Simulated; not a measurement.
# Sr3Sb4Sc4, PBE with spin-orbit coupling: a self-consistent calculation at fixed positions

Program: an electronic-structure code (development build), plane waves with its own PAW datasets. The cell is a known structure type with other elements put in, at an estimated volume. It was generated, and needn't be a real material.

## Input

Lengths are in Å, energies in eV and positions fractional. Keys for the starting density, mixing and convergence are left out.

```yaml
crystal:
  lattice:
    - [0.0, 5.026246, 0.0]
    - [0.0, 0.0, 7.724763]
    - [8.15735, 2.513123, -3.862382]
  atoms:
    - { symbol: Sr, position: [0.5, 0.0, 0.0] }
    - { symbol: Sb, position: [0.0, 0.312, 0.0] }
    - { symbol: Sb, position: [0.0, 0.688, 0.0] }
    - { symbol: Sb, position: [0.288, 0.212, 0.424] }
    - { symbol: Sb, position: [0.712, 0.788, 0.576] }
    - { symbol: Sr, position: [0.369, 0.631, 0.262] }
    - { symbol: Sr, position: [0.631, 0.369, 0.738] }
    - { symbol: Sc, position: [0.82, 0.37, 0.36] }
    - { symbol: Sc, position: [0.18, 0.01, 0.64] }
    - { symbol: Sc, position: [0.82, 0.99, 0.36] }
    - { symbol: Sc, position: [0.18, 0.63, 0.64] }
kpoints:
  mp_grid: { grid: [4, 3, 3], shift: [0.0, 0.0, 0.5] }
magnetization:
  noncollinear: true
  spin_orbit: true
scf:
  occupations: { method: cold, width: 0.0499 }
hamiltonian:
  pseudopotentials: { kind: paw_fr }
  xc: pbe
basis:
  ecutwfc: 420
```

## Result

- Free energy: -45132.3003 eV per cell, -4102.9364 eV per atom (its zero depends on the PAW datasets)
- Energy extrapolated to zero smearing: -45132.3006 eV per cell
- Valence electrons: 134
- k-points at the start of the run: 36 (the crystal's symmetry wasn't imposed)
- Spin: spinor wavefunctions, with every site's spin moment under 0.01 μB

Electrons near each atom are the smooth valence density's integral over a sphere (radii in Å: Sr 1.40, Sb 1.40, Sc 1.40). The spheres may overlap, only waves up to 11 Å⁻¹ are summed, and the values aren't ionic charges.

| Atom | Electrons |
|---|---|
| Sr 1 | 8.00 |
| Sb 2 | 13.17 |
| Sb 3 | 13.17 |
| Sb 4 | 13.28 |
| Sb 5 | 13.28 |
| Sr 6 | 8.06 |
| Sr 7 | 8.06 |
| Sc 8 | 9.57 |
| Sc 9 | 9.57 |
| Sc 10 | 9.57 |
| Sc 11 | 9.57 |

Long-wave Fourier components of the smooth valence density, as its integral over the cell times exp(-iG·r), in electrons:

| h k l | d, Å | Re | Im |
|---|---|---|---|
| 0 0 1 | 8.157 | -15.0 | 0.00 |
| 0 1 -1 | 6.982 | -0.66 | 0.00 |
| 0 1 0 | 6.982 | -0.66 | 0.00 |
| 1 0 0 | 4.803 | 16.5 | 0.00 |
| 1 0 1 | 4.803 | 16.5 | 0.00 |
| 0 1 -2 | 4.447 | -18.7 | 0.00 |
| 0 1 1 | 4.447 | -18.7 | 0.00 |
| 1 1 0 | 4.213 | -12.6 | 0.00 |
| 1 -1 1 | 4.213 | -12.6 | 0.00 |
| 0 0 2 | 4.079 | 23.1 | 0.00 |
| 0 2 -1 | 3.862 | 1.98 | 0.00 |
| 1 1 -1 | 3.743 | -3.01 | 0.00 |
| 1 -1 2 | 3.743 | -3.00 | 0.00 |
| 1 1 1 | 3.743 | -3.00 | 0.00 |

A later search on this cell and these settings reached a state 3.4 meV per atom lower, so the state above isn't the ground state.
